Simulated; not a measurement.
# Sc2Sb2H2, r2SCAN: a self-consistent calculation at fixed positions

Program: an electronic-structure code (development build), plane waves with its own PAW datasets. The cell is a known structure type with other elements put in, then strained and with its atoms displaced. It was generated, and needn't be a real material.

## Input

Lengths are in Å, energies in eV and positions fractional. Keys for the starting density, mixing and convergence are left out.

```yaml
crystal:
  lattice:
    - [3.97638, -0.02726, -0.028381]
    - [-0.02726, 3.786788, 0.031637]
    - [-0.046652, 0.052003, 6.497993]
  atoms:
    - { symbol: Sc, position: [0.187107, 0.257876, 0.640699] }
    - { symbol: Sc, position: [0.773672, 0.815252, 0.360095] }
    - { symbol: Sb, position: [0.278136, 0.26407, 0.149269] }
    - { symbol: Sb, position: [0.720019, 0.770314, 0.846138] }
    - { symbol: H, position: [0.737825, 0.19379, 0.03456] }
    - { symbol: H, position: [0.226169, 0.703087, 0.997056] }
kpoints:
  mp_grid: { grid: [5, 5, 3], shift: [0.5, 0.5, 0.5] }
magnetization:
  spin_polarized: false
scf:
  occupations: { method: fermi_dirac }
  lower_state_search: "off"
hamiltonian:
  pseudopotentials: { kind: paw }
  xc: r2scan
total_charge: -1
basis:
  ecutwfc: 500
```

## Result

- Free energy: -17298.3932 eV per cell, -2883.0655 eV per atom (its zero depends on the PAW datasets)
- Energy extrapolated to zero smearing: -17298.3479 eV per cell
- Valence electrons: 55
- k-points at the start of the run: 38
- Spin: not polarised

Electrons near each atom are the smooth valence density's integral over a sphere (radii in Å: Sc 1.40, Sb 1.40, H 0.66). The spheres may overlap, only waves up to 11 Å⁻¹ are summed, and the values aren't ionic charges.

| Atom | Electrons |
|---|---|
| Sc 1 | 9.61 |
| Sc 2 | 9.61 |
| Sb 3 | 13.42 |
| Sb 4 | 13.40 |
| H 5 | 0.64 |
| H 6 | 0.62 |

Long-wave Fourier components of the smooth valence density, as its integral over the cell times exp(-iG·r), in electrons:

| h k l | d, Å | Re | Im |
|---|---|---|---|
| 0 0 1 | 6.497 | 4.82 | 0.10 |
| 1 0 0 | 3.976 | 0.28 | 0.53 |
| 0 1 0 | 3.786 | 3.11 | -0.65 |
| 1 0 -1 | 3.413 | 0.94 | -1.74 |
| 1 0 1 | 3.370 | -9.67 | 0.61 |
| 0 1 1 | 3.295 | -7.00 | -0.59 |
| 0 0 2 | 3.248 | -7.40 | -0.41 |
| 0 1 -1 | 3.248 | 4.38 | 0.81 |
| 1 -1 0 | 2.761 | 25.7 | 6.08 |
| 1 1 0 | 2.723 | -25.1 | 3.21 |
| 1 -1 -1 | 2.561 | 4.36 | -0.87 |
| 1 0 -2 | 2.533 | 24.4 | 0.83 |
| 1 -1 1 | 2.522 | -1.95 | -1.43 |
| 1 1 1 | 2.513 | 3.97 | -0.11 |

This state isn't known to be the ground state.
